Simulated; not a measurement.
# Cu2Cl2Na4, revPBE: a self-consistent calculation at fixed positions

Program: an electronic-structure code (development build), plane waves with its own PAW datasets. The cell is a known structure type with other elements put in, at an estimated volume. It was generated, and needn't be a real material.

## Input

Lengths are in Å, energies in eV and positions fractional. Keys for the starting density, mixing and convergence are left out.

```yaml
crystal:
  lattice:
    - [4.495909, 3.619544, 0.0]
    - [4.495909, -3.619544, 0.0]
    - [0.0, 0.0, -5.496728]
  atoms:
    - { symbol: Cu, position: [0.5, 0.5, 0.0] }
    - { symbol: Cu, position: [0.5, 0.5, 0.5] }
    - { symbol: Cl, position: [0.2405, 0.7595, 0.75] }
    - { symbol: Cl, position: [0.7595, 0.2405, 0.25] }
    - { symbol: Na, position: [0.6861, 0.9685, 0.75] }
    - { symbol: Na, position: [0.3139, 0.0315, 0.25] }
    - { symbol: Na, position: [0.9685, 0.6861, 0.25] }
    - { symbol: Na, position: [0.0315, 0.3139, 0.75] }
kpoints:
  mp_grid: { grid: [3, 3, 4], shift: [0.0, 0.0, 0.5] }
magnetization:
  spin_polarized: false
scf:
  occupations: { method: fermi_dirac, width: 0.0404 }
  lower_state_search: "off"
hamiltonian:
  pseudopotentials: { kind: paw }
  xc: revpbe
basis:
  ecutwfc: 420
```

## Result

- Free energy: -21377.0067 eV per cell, -2672.1258 eV per atom (its zero depends on the PAW datasets)
- Energy extrapolated to zero smearing: -21376.9965 eV per cell
- Valence electrons: 88
- k-points at the start of the run: 8
- Spin: not polarised

Electrons near each atom are the smooth valence density's integral over a sphere (radii in Å: Cu 1.40, Cl 1.28, Na 1.40). The spheres may overlap, only waves up to 11 Å⁻¹ are summed, and the values aren't ionic charges.

| Atom | Electrons |
|---|---|
| Cu 1 | 18.39 |
| Cu 2 | 18.39 |
| Cl 3 | 6.27 |
| Cl 4 | 6.27 |
| Na 5 | 8.21 |
| Na 6 | 8.21 |
| Na 7 | 8.21 |
| Na 8 | 8.21 |

Long-wave Fourier components of the smooth valence density, as its integral over the cell times exp(-iG·r), in electrons:

| h k l | d, Å | Re | Im |
|---|---|---|---|
| 0 1 0 | 5.639 | -24.9 | 0.00 |
| 1 0 0 | 5.639 | -24.9 | 0.00 |
| 1 1 0 | 4.496 | 26.6 | 0.00 |
| 0 1 1 | 3.936 | 1.29 | 0.00 |
| 0 1 -1 | 3.936 | -1.29 | 0.00 |
| 1 0 1 | 3.936 | -1.29 | 0.00 |
| 1 0 -1 | 3.936 | 1.29 | 0.00 |
| 1 -1 0 | 3.619 | 17.0 | 0.00 |
| 1 -1 1 | 3.023 | -24.9 | 0.00 |
| 1 -1 -1 | 3.023 | 24.9 | 0.00 |
| 0 2 0 | 2.819 | 24.8 | 0.00 |
| 2 0 0 | 2.819 | 24.8 | 0.00 |
| 1 2 0 | 2.769 | -43.6 | 0.00 |
| 2 1 0 | 2.769 | -43.6 | 0.00 |

This state isn't known to be the ground state.
